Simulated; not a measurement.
# Ga4Sc6S15SeNa2, PBE: a self-consistent calculation at fixed positions

Program: an electronic-structure code (development build), plane waves with its own PAW datasets. The cell is a crystal's, with a point defect. It was generated, and needn't be a real material.

## Input

Lengths are in Å, energies in eV and positions fractional. Keys for the starting density, mixing and convergence are left out.

```yaml
crystal:
  lattice:
    - [3.801547, 6.585073, 0.000663]
    - [-3.801353, 6.585574, 6.090128]
    - [3.80095, -6.584116, 6.088299]
  atoms:
    - { symbol: Ga, position: [0.672927, 0.028486, 0.365638] }
    - { symbol: Ga, position: [0.667196, 0.531513, 0.864184] }
    - { symbol: Ga, position: [0.322222, 0.468085, 0.130436] }
    - { symbol: Ga, position: [0.331232, 0.968411, 0.636163] }
    - { symbol: Sc, position: [0.499205, 0.750271, 0.249361] }
    - { symbol: Sc, position: [0.503379, 0.250685, 0.751105] }
    - { symbol: Sc, position: [0.000197, 0.753636, 0.249531] }
    - { symbol: Sc, position: [0.003965, 0.250802, 0.752992] }
    - { symbol: Sc, position: [0.501124, 0.995633, 0.995117] }
    - { symbol: Sc, position: [0.499512, 0.496049, 0.502813] }
    - { symbol: S, position: [0.665629, 0.720278, 0.050593] }
    - { symbol: Se, position: [0.661735, 0.215387, 0.549046] }
    - { symbol: S, position: [0.335056, 0.780065, 0.455628] }
    - { symbol: S, position: [0.334924, 0.283849, 0.94874] }
    - { symbol: S, position: [0.356765, 0.02953, 0.205429] }
    - { symbol: S, position: [0.356836, 0.528933, 0.708756] }
    - { symbol: S, position: [0.82635, 0.797663, 0.442443] }
    - { symbol: S, position: [0.820785, 0.294928, 0.940402] }
    - { symbol: S, position: [0.818767, 0.030885, 0.208131] }
    - { symbol: S, position: [0.824957, 0.527513, 0.706166] }
    - { symbol: S, position: [0.177466, 0.471244, 0.291598] }
    - { symbol: S, position: [0.176281, 0.972785, 0.792541] }
    - { symbol: S, position: [0.179029, 0.704483, 0.062622] }
    - { symbol: S, position: [0.177895, 0.205988, 0.558408] }
    - { symbol: S, position: [0.647285, 0.472021, 0.292126] }
    - { symbol: S, position: [0.64924, 0.972864, 0.795369] }
    - { symbol: Na, position: [0.998266, 0.247987, 0.254457] }
    - { symbol: Na, position: [0.000557, 0.75118, 0.750053] }
kpoints:
  mp_grid: { grid: [3, 2, 2], shift: [0.5, 0.5, 0.5] }
magnetization:
  spin_polarized: false
scf:
  occupations: { method: fermi_dirac, width: 0.0872 }
  lower_state_search: "off"
hamiltonian:
  pseudopotentials: { kind: paw }
  xc: pbe
basis:
  ecutwfc: 420
```

## Result

- Free energy: -49959.3495 eV per cell, -1784.2625 eV per atom (its zero depends on the PAW datasets)
- Energy extrapolated to zero smearing: -49959.3495 eV per cell
- Valence electrons: 242
- k-points at the start of the run: 6
- Spin: not polarised

Electrons near each atom are the smooth valence density's integral over a sphere (radii in Å: Ga 1.40, Sc 1.40, S 1.32, Se 1.40, Na 1.40). The spheres may overlap, only waves up to 11 Å⁻¹ are summed, and the values aren't ionic charges.

| Atom | Electrons |
|---|---|
| Ga 1 | 12.54 |
| Ga 2 | 12.39 |
| Ga 3 | 12.41 |
| Ga 4 | 12.39 |
| Sc 5 | 9.56 |
| Sc 6 | 9.66 |
| Sc 7 | 9.59 |
| Sc 8 | 9.61 |
| Sc 9 | 9.60 |
| Sc 10 | 9.62 |
| S 11 | 5.45 |
| Se 12 | 15.32 |
| S 13 | 5.45 |
| S 14 | 5.47 |
| S 15 | 5.41 |
| S 16 | 5.44 |
| S 17 | 5.43 |
| S 18 | 5.42 |
| S 19 | 5.45 |
| S 20 | 5.42 |
| S 21 | 5.43 |
| S 22 | 5.44 |
| S 23 | 5.44 |
| S 24 | 5.40 |
| S 25 | 5.38 |
| S 26 | 5.41 |
| Na 27 | 8.28 |
| Na 28 | 8.28 |

Long-wave Fourier components of the smooth valence density, as its integral over the cell times exp(-iG·r), in electrons:

| h k l | d, Å | Re | Im |
|---|---|---|---|
| 0 1 0 | 8.942 | 2.54 | -9.49 |
| 0 0 1 | 8.940 | -8.94 | 3.86 |
| 1 1 -1 | 6.585 | -36.0 | -8.75 |
| 1 0 0 | 6.585 | -34.6 | 8.03 |
| 0 1 -1 | 6.584 | -35.8 | 8.86 |
| 1 1 0 | 6.450 | 6.87 | 7.56 |
| 1 0 -1 | 6.449 | 6.59 | -5.38 |
| 0 1 1 | 6.089 | 10.6 | 9.25 |
| 1 2 -1 | 4.608 | -8.47 | 1.87 |
| 1 -1 0 | 4.607 | -8.54 | -1.99 |
| 1 0 1 | 4.607 | 2.24 | -10.4 |
| 1 1 -2 | 4.607 | 0.92 | 9.84 |
| 1 2 0 | 4.471 | -31.3 | -4.92 |
| 0 2 0 | 4.471 | 1.79 | -2.21 |

This state isn't known to be the ground state.
